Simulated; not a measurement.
# S2CuSc, PBE: a self-consistent calculation at fixed positions

Program: an electronic-structure code (development build), plane waves with its own PAW datasets. The cell is strained, with displaced atoms. It was generated, and needn't be a real material.

## Input

Lengths are in Å, energies in eV and positions fractional. Keys for the starting density, mixing and convergence are left out.

```yaml
crystal:
  lattice:
    - [1.897429, 3.313289, -0.017201]
    - [-1.880613, 3.30358, -0.004977]
    - [-0.019967, -0.020915, 6.22352]
  atoms:
    - { symbol: S, position: [0.333357, 0.32444, 0.77628] }
    - { symbol: S, position: [0.652036, 0.691538, 0.232942] }
    - { symbol: Cu, position: [0.264569, 0.420441, 0.428342] }
    - { symbol: Sc, position: [0.929306, 0.067563, 0.945485] }
kpoints:
  mp_grid: { grid: [6, 6, 3], shift: [0.0, 0.5, 0.0] }
magnetization:
  spin_polarized: false
scf:
  occupations: { method: fermi_dirac }
  lower_state_search: "off"
hamiltonian:
  pseudopotentials: { kind: paw }
  xc: pbe
basis:
  ecutwfc: 420
```

## Result

- Free energy: -10569.4878 eV per cell, -2642.3719 eV per atom (its zero depends on the PAW datasets)
- Energy extrapolated to zero smearing: -10569.4871 eV per cell
- Valence electrons: 42
- k-points at the start of the run: 54
- Spin: not polarised

Electrons near each atom are the smooth valence density's integral over a sphere (radii in Å: S 1.32, Cu 1.40, Sc 1.40). The spheres may overlap, only waves up to 11 Å⁻¹ are summed, and the values aren't ionic charges.

| Atom | Electrons |
|---|---|
| S 1 | 5.65 |
| S 2 | 5.36 |
| Cu 3 | 18.52 |
| Sc 4 | 9.71 |

Long-wave Fourier components of the smooth valence density, as the integral over the cell of the density times exp(-iG·r), in electrons:

| h k l | d, Å | Re | Im |
|---|---|---|---|
| 0 0 1 | 6.223 | -5.81 | -4.64 |
| 1 1 0 | 3.308 | -2.68 | 14.1 |
| 1 0 0 | 3.288 | 1.37 | -12.3 |
| 0 1 0 | 3.274 | -9.61 | -9.93 |
| 0 0 2 | 3.112 | 8.84 | 16.0 |
| 1 1 -1 | 2.929 | 9.07 | -16.2 |
| 1 0 -1 | 2.918 | 8.89 | 12.7 |
| 1 1 1 | 2.913 | 12.0 | -7.07 |
| 0 1 1 | 2.900 | 18.7 | 10.8 |
| 1 0 1 | 2.897 | 3.01 | 17.7 |
| 0 1 -1 | 2.895 | 13.9 | -3.47 |
| 1 1 -2 | 2.274 | 11.8 | 8.09 |
| 1 0 -2 | 2.270 | -5.08 | -7.90 |
| 1 1 2 | 2.259 | -7.71 | 6.26 |

This state isn't known to be the ground state.
